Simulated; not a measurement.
# Mn6Ge6Zr, a composed functional: a self-consistent calculation at fixed positions

Program: an electronic-structure code (development build), plane waves with its own PAW datasets. The cell is strained, with displaced atoms. It was generated, and needn't be a real material.

## Input

Lengths are in Å, energies in eV and positions fractional. Keys for the starting density, mixing and convergence are left out.

```yaml
crystal:
  lattice:
    - [2.569904, 4.629159, 0.110441]
    - [-2.317205, 4.483264, 0.160603]
    - [-0.079056, 0.24663, 8.223857]
  atoms:
    - { symbol: Mn, position: [0.500795, 0.502837, 0.252059] }
    - { symbol: Mn, position: [0.498844, 0.002025, 0.25272] }
    - { symbol: Mn, position: [0.000859, 0.490543, 0.255878] }
    - { symbol: Mn, position: [0.014684, 0.486043, 0.747668] }
    - { symbol: Mn, position: [0.511238, 0.989994, 0.747114] }
    - { symbol: Mn, position: [0.495654, 0.512118, 0.750517] }
    - { symbol: Ge, position: [0.346974, 0.335417, 0.498378] }
    - { symbol: Ge, position: [0.668943, 0.658966, 0.505281] }
    - { symbol: Zr, position: [0.995833, 0.006139, 0.495996] }
    - { symbol: Ge, position: [0.008881, 0.990275, 0.1638] }
    - { symbol: Ge, position: [0.991917, 0.997335, 0.833392] }
    - { symbol: Ge, position: [0.333785, 0.320044, 0.995267] }
    - { symbol: Ge, position: [0.67023, 0.649674, 0.99892] }
kpoints:
  mp_grid: { grid: [4, 4, 3], shift: [0.5, 0.5, 0.5] }
magnetization:
  spin_polarized: false
scf:
  occupations: { method: fermi_dirac }
  lower_state_search: "off"
hamiltonian:
  pseudopotentials: { kind: paw }
  xc: { exchange: r2scan, correlation: pbe }
basis:
  ecutwfc: 500
```

## Result

- Free energy: -53427.7779 eV per cell, -4109.8291 eV per atom (its zero depends on the PAW datasets)
- Energy extrapolated to zero smearing: -53427.4852 eV per cell
- Valence electrons: 186
- k-points at the start of the run: 24
- Spin: not polarised

Electrons near each atom are the smooth valence density's integral over a sphere (radii in Å: Mn 1.40, Ge 1.40, Zr 1.40). The spheres may overlap, only waves up to 11 Å⁻¹ are summed, and the values aren't ionic charges.

| Atom | Electrons |
|---|---|
| Mn 1 | 14.92 |
| Mn 2 | 14.97 |
| Mn 3 | 14.96 |
| Mn 4 | 15.00 |
| Mn 5 | 15.03 |
| Mn 6 | 14.96 |
| Ge 7 | 13.40 |
| Ge 8 | 13.40 |
| Zr 9 | 9.99 |
| Ge 10 | 13.14 |
| Ge 11 | 13.14 |
| Ge 12 | 13.17 |
| Ge 13 | 13.15 |

Long-wave Fourier components of the smooth valence density, as the integral over the cell of the density times exp(-iG·r), in electrons:

| h k l | d, Å | Re | Im |
|---|---|---|---|
| 0 0 1 | 8.211 | 1.28 | 0.64 |
| 1 1 0 | 4.544 | -15.3 | -1.25 |
| 1 0 0 | 4.408 | -17.2 | 0.21 |
| 0 1 0 | 4.199 | -17.3 | -0.77 |
| 0 0 2 | 4.106 | -31.3 | 1.44 |
| 1 1 1 | 4.082 | 2.40 | -1.23 |
| 1 0 1 | 3.899 | 3.64 | -1.11 |
| 1 1 -1 | 3.878 | 4.08 | -0.20 |
| 1 0 -1 | 3.869 | 5.06 | -0.26 |
| 0 1 1 | 3.812 | 3.35 | -0.46 |
| 0 1 -1 | 3.669 | 5.42 | 0.30 |
| 1 1 2 | 3.143 | -2.18 | 0.06 |
| 1 0 2 | 3.018 | -2.09 | 1.55 |
| 0 1 2 | 3.007 | -1.07 | -2.45 |

This state isn't known to be the ground state. Spin polarisation was switched off, and a magnetic state may lie much lower.
